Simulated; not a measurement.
# BeGe, PBE: a self-consistent calculation at fixed positions

Program: an electronic-structure code (development build), plane waves with its own PAW datasets. The cell is a known structure type with other elements put in, at an estimated volume. It was generated, and needn't be a real material.

## Input

Lengths are in Å, energies in eV and positions fractional. Keys for the starting density, mixing and convergence are left out.

```yaml
crystal:
  lattice:
    - [0.0, 2.316145, 2.316145]
    - [2.316145, 0.0, 2.316145]
    - [2.316145, 2.316145, 0.0]
  atoms:
    - { symbol: Be, position: [0.0, 0.0, 0.0] }
    - { symbol: Ge, position: [0.5, 0.5, 0.5] }
kpoints:
  mp_grid: { grid: [7, 7, 7], shift: [0.0, 0.0, 0.0] }
magnetization:
  spin_polarized: false
scf:
  occupations: { method: fermi_dirac }
  lower_state_search: "off"
hamiltonian:
  pseudopotentials: { kind: paw }
  xc: pbe
basis:
  ecutwfc: 420
```

## Result

- Free energy: -4386.5774 eV per cell, -2193.2887 eV per atom (its zero depends on the PAW datasets)
- Energy extrapolated to zero smearing: -4386.5584 eV per cell
- Valence electrons: 16
- k-points at the start of the run: 20
- Spin: not polarised

Electrons near each atom are the smooth valence density's integral over a sphere (radii in Å: Be 1.31, Ge 1.40). The spheres may overlap, only waves up to 11 Å⁻¹ are summed, and the values aren't ionic charges.

| Atom | Electrons |
|---|---|
| Be 1 | 2.21 |
| Ge 2 | 13.11 |

Long-wave Fourier components of the smooth valence density, as its integral over the cell times exp(-iG·r), in electrons:

| h k l | d, Å | Re | Im |
|---|---|---|---|
| 0 0 1 | 2.675 | -8.60 | 0.00 |
| 0 1 0 | 2.675 | -8.60 | 0.00 |
| 1 0 0 | 2.675 | -8.60 | 0.00 |
| 1 1 1 | 2.675 | -8.60 | 0.00 |
| 0 1 1 | 2.316 | 8.33 | 0.00 |
| 1 0 1 | 2.316 | 8.33 | 0.00 |
| 1 1 0 | 2.316 | 8.33 | 0.00 |
| 0 1 -1 | 1.638 | 6.05 | 0.00 |
| 1 0 -1 | 1.638 | 6.05 | 0.00 |
| 1 1 2 | 1.638 | 6.05 | 0.00 |
| 1 2 1 | 1.638 | 6.05 | 0.00 |
| 1 -1 0 | 1.638 | 6.05 | 0.00 |
| 2 1 1 | 1.638 | 6.05 | 0.00 |
| 0 1 2 | 1.397 | -5.27 | 0.00 |

This state isn't known to be the ground state.
